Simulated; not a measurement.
# Tl2Tb2, PBE: a self-consistent calculation at fixed positions

Program: an electronic-structure code (development build), plane waves with its own PAW datasets. The cell matches entry 1527558 of the Crystallography Open Database, at 0.969 times its volume per atom.

## Input

Lengths are in Å, energies in eV and positions fractional. Keys for the starting density, mixing and convergence are left out.

```yaml
crystal:
  lattice:
    - [3.72008358, 0.0, 0.0]
    - [0.0, 3.72008358, 0.0]
    - [0.0, 0.0, 7.44016716]
  atoms:
    - { symbol: Tl, position: [0.5, 0.5, 0.25] }
    - { symbol: Tl, position: [0.5, 0.5, 0.75] }
    - { symbol: Tb, position: [0.0, 0.0, 0.0] }
    - { symbol: Tb, position: [0.0, 0.0, 0.5] }
kpoints:
  mp_grid: { grid: [5, 5, 3], shift: [0.0, 0.0, 0.5] }
magnetization:
  spin_polarized: true
scf:
  occupations: { method: gaussian, width: 0.0427 }
hamiltonian:
  pseudopotentials: { kind: paw }
  xc: pbe
basis:
  ecutwfc: 420
```

## Result

- Free energy: -42777.0550 eV per cell, -10694.2638 eV per atom (its zero depends on the PAW datasets)
- Energy extrapolated to zero smearing: -42777.0500 eV per cell
- Valence electrons: 64
- k-points at the start of the run: 38 (the crystal's symmetry wasn't imposed)
- Spin: collinear
- Total spin moment of the cell: about 0.0 μB

Electrons near each atom are the smooth valence density's integral over a sphere (radii in Å: Tl 1.40, Tb 1.40). The spheres may overlap, only waves up to 11 Å⁻¹ are summed, and the values aren't ionic charges. The spin moments are the program's own, from other spheres that don't overlap.

| Atom | Electrons | Spin moment, μB |
|---|---|---|
| Tl 1 | 11.48 | 0.00 |
| Tl 2 | 11.48 | 0.00 |
| Tb 3 | 16.78 | -5.89 |
| Tb 4 | 16.78 | 5.89 |

Long-wave Fourier components of the smooth valence density, as its integral over the cell times exp(-iG·r), in electrons:

| h k l | d, Å | Re | Im |
|---|---|---|---|
| 0 0 2 | 3.720 | 9.69 | 0.00 |
| 0 1 0 | 3.720 | 9.66 | 0.00 |
| 1 0 0 | 3.720 | 9.66 | 0.00 |
| 0 1 2 | 2.631 | 32.4 | 0.00 |
| 0 1 -2 | 2.631 | 32.4 | 0.00 |
| 1 0 2 | 2.631 | 32.4 | 0.00 |
| 1 0 -2 | 2.631 | 32.4 | 0.00 |
| 1 1 0 | 2.631 | 32.3 | 0.00 |
| 1 -1 0 | 2.631 | 32.4 | 0.00 |
| 1 1 2 | 2.148 | 8.42 | 0.00 |
| 1 1 -2 | 2.148 | 8.39 | 0.00 |
| 1 -1 2 | 2.148 | 8.40 | 0.00 |
| 1 -1 -2 | 2.148 | 8.40 | 0.00 |
| 0 0 4 | 1.860 | 20.3 | 0.00 |

A later search on this cell and these settings reached a state 2.3 meV per atom lower, so the state above isn't the ground state. An open f shell has many self-consistent states, and a run often ends in a higher one.
